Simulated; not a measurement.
# Rh8Nd4, PBE: a self-consistent calculation at fixed positions

Program: an electronic-structure code (development build), plane waves with its own PAW datasets. The cell is a known structure type with other elements put in, at an estimated volume. It was generated, and needn't be a real material.

## Input

Lengths are in Å, energies in eV and positions fractional. Keys for the starting density, mixing and convergence are left out.

```yaml
crystal:
  lattice:
    - [0.0, 7.14523131, 0.0]
    - [4.45451794, 0.0, 0.0]
    - [-4.45451692, 0.0, 7.53822562]
  atoms:
    - { symbol: Rh, position: [0.0506, 0.1659, 0.1659], spin: 1.0 }
    - { symbol: Rh, position: [0.5506, 0.1659, 0.6659], spin: 1.0 }
    - { symbol: Rh, position: [0.4494, 0.1659, 0.1659], spin: 1.0 }
    - { symbol: Rh, position: [0.9494, 0.1659, 0.6659], spin: 1.0 }
    - { symbol: Rh, position: [0.4494, 0.8341, 0.3341], spin: 1.0 }
    - { symbol: Rh, position: [0.9494, 0.8341, 0.8341], spin: 1.0 }
    - { symbol: Rh, position: [0.0506, 0.8341, 0.3341], spin: 1.0 }
    - { symbol: Rh, position: [0.5506, 0.8341, 0.8341], spin: 1.0 }
    - { symbol: Nd, position: [0.25, 0.5383, 0.5383], spin: 3.0 }
    - { symbol: Nd, position: [0.75, 0.5383, 0.0383], spin: 3.0 }
    - { symbol: Nd, position: [0.25, 0.4617, 0.9617], spin: 3.0 }
    - { symbol: Nd, position: [0.75, 0.4617, 0.4617], spin: 3.0 }
kpoints:
  mp_grid: { grid: [3, 5, 3], shift: [0.5, 0.5, 0.0] }
magnetization:
  spin_polarized: true
scf:
  occupations: { method: fermi_dirac }
hamiltonian:
  pseudopotentials: { kind: paw }
  xc: pbe
basis:
  ecutwfc: 420
```

## Result

- Free energy: -80551.8513 eV per cell, -6712.6543 eV per atom (its zero depends on the PAW datasets)
- Energy extrapolated to zero smearing: -80551.4492 eV per cell
- Valence electrons: 192
- k-points at the start of the run: 23 (the crystal's symmetry wasn't imposed)
- Spin: collinear
- Total spin moment of the cell: about 10.6 μB

Electrons near each atom are the smooth valence density's integral over a sphere (radii in Å: Rh 1.40, Nd 1.40). The spheres may overlap, only waves up to 11 Å⁻¹ are summed, and the values aren't ionic charges. The spin moments are the program's own, from other spheres that don't overlap.

| Atom | Electrons | Spin moment, μB |
|---|---|---|
| Rh 1 | 16.29 | -0.29 |
| Rh 2 | 16.29 | -0.30 |
| Rh 3 | 16.29 | -0.30 |
| Rh 4 | 16.29 | -0.29 |
| Rh 5 | 16.29 | -0.30 |
| Rh 6 | 16.29 | -0.29 |
| Rh 7 | 16.29 | -0.29 |
| Rh 8 | 16.29 | -0.30 |
| Nd 9 | 11.58 | 3.11 |
| Nd 10 | 11.58 | 3.11 |
| Nd 11 | 11.58 | 3.11 |
| Nd 12 | 11.58 | 3.11 |

Long-wave Fourier components of the smooth valence density, as the integral over the cell of the density times exp(-iG·r), in electrons:

| h k l | d, Å | Re | Im |
|---|---|---|---|
| 1 0 1 | 5.186 | -21.2 | 0.00 |
| 1 0 -1 | 5.186 | 21.2 | 0.00 |
| 0 1 0 | 3.835 | 18.2 | 0.00 |
| 0 1 -2 | 3.835 | 18.2 | 0.00 |
| 0 0 2 | 3.769 | -19.7 | 0.00 |
| 2 0 0 | 3.573 | 46.5 | 0.00 |
| 1 1 1 | 2.669 | -31.2 | 0.00 |
| 1 -1 -1 | 2.669 | 31.2 | 0.00 |
| 1 1 -3 | 2.669 | 31.2 | 0.00 |
| 1 -1 3 | 2.669 | -31.2 | 0.00 |
| 2 1 0 | 2.614 | 51.4 | 0.00 |
| 2 -1 0 | 2.614 | 51.4 | 0.00 |
| 2 1 -2 | 2.614 | 51.4 | 0.00 |
| 2 -1 2 | 2.614 | 51.4 | 0.00 |

This state isn't known to be the ground state. An open f shell has many self-consistent states, and a run often ends in a higher one.
